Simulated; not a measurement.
# Ho3InN, a composed functional: a self-consistent calculation at fixed positions

Program: an electronic-structure code (development build), plane waves with its own PAW datasets. The cell is a known structure type with other elements put in, then strained and with its atoms displaced. It was generated, and needn't be a real material.

## Input

Lengths are in Å, energies in eV and positions fractional. Keys for the starting density, mixing and convergence are left out.

```yaml
crystal:
  lattice:
    - [4.704193, -0.025983, -0.015585]
    - [-0.025983, 4.587655, 0.044245]
    - [-0.015585, 0.044245, 4.724732]
  atoms:
    - { symbol: Ho, position: [0.519735, 0.521353, 0.006073] }
    - { symbol: Ho, position: [0.995495, 0.503186, 0.474236] }
    - { symbol: Ho, position: [0.491939, 0.014685, 0.475027] }
    - { symbol: In, position: [0.99397, 0.043088, 0.982425] }
    - { symbol: "N", position: [0.544788, 0.460887, 0.48593] }
kpoints:
  mp_grid: { grid: [4, 4, 4], shift: [0.0, 0.5, 0.5] }
magnetization:
  spin_polarized: false
scf:
  occupations: { method: fermi_dirac, width: 0.0432 }
  lower_state_search: standard
hamiltonian:
  pseudopotentials: { kind: paw }
  xc: { exchange: r2scan, correlation: pbe }
basis:
  ecutwfc: 500
```

## Result

- Free energy: -39978.7290 eV per cell, -7995.7458 eV per atom (its zero depends on the PAW datasets)
- Energy extrapolated to zero smearing: -39978.5983 eV per cell
- Valence electrons: 81
- k-points at the start of the run: 32
- Spin: not polarised

Electrons near each atom are the smooth valence density's integral over a sphere (radii in Å: Ho 1.40, In 1.40, N 1.02). The spheres may overlap, only waves up to 11 Å⁻¹ are summed, and the values aren't ionic charges.

| Atom | Electrons |
|---|---|
| Ho 1 | 19.04 |
| Ho 2 | 19.11 |
| Ho 3 | 19.18 |
| In 4 | 11.65 |
| N 5 | 5.07 |

Long-wave Fourier components of the smooth valence density, as the integral over the cell of the density times exp(-iG·r), in electrons:

| h k l | d, Å | Re | Im |
|---|---|---|---|
| 0 0 1 | 4.724 | -10.8 | -5.35 |
| 1 0 0 | 4.704 | -10.8 | 3.37 |
| 0 1 0 | 4.587 | -11.2 | -2.78 |
| 1 0 -1 | 3.344 | -2.52 | -0.39 |
| 1 0 1 | 3.322 | -2.36 | 3.06 |
| 0 1 1 | 3.322 | -2.57 | 3.53 |
| 1 -1 0 | 3.302 | -3.10 | -2.02 |
| 1 1 0 | 3.266 | -3.06 | -5.17 |
| 0 1 -1 | 3.260 | -2.73 | -0.14 |
| 1 -1 -1 | 2.730 | 41.9 | 2.27 |
| 1 1 1 | 2.698 | 40.2 | -1.12 |
| 1 -1 1 | 2.684 | 39.8 | 10.1 |
| 1 1 -1 | 2.675 | 39.8 | -8.90 |
| 0 0 2 | 2.362 | 40.9 | 7.98 |

This state isn't known to be the ground state. Spin polarisation was switched off, and a magnetic state may lie much lower.
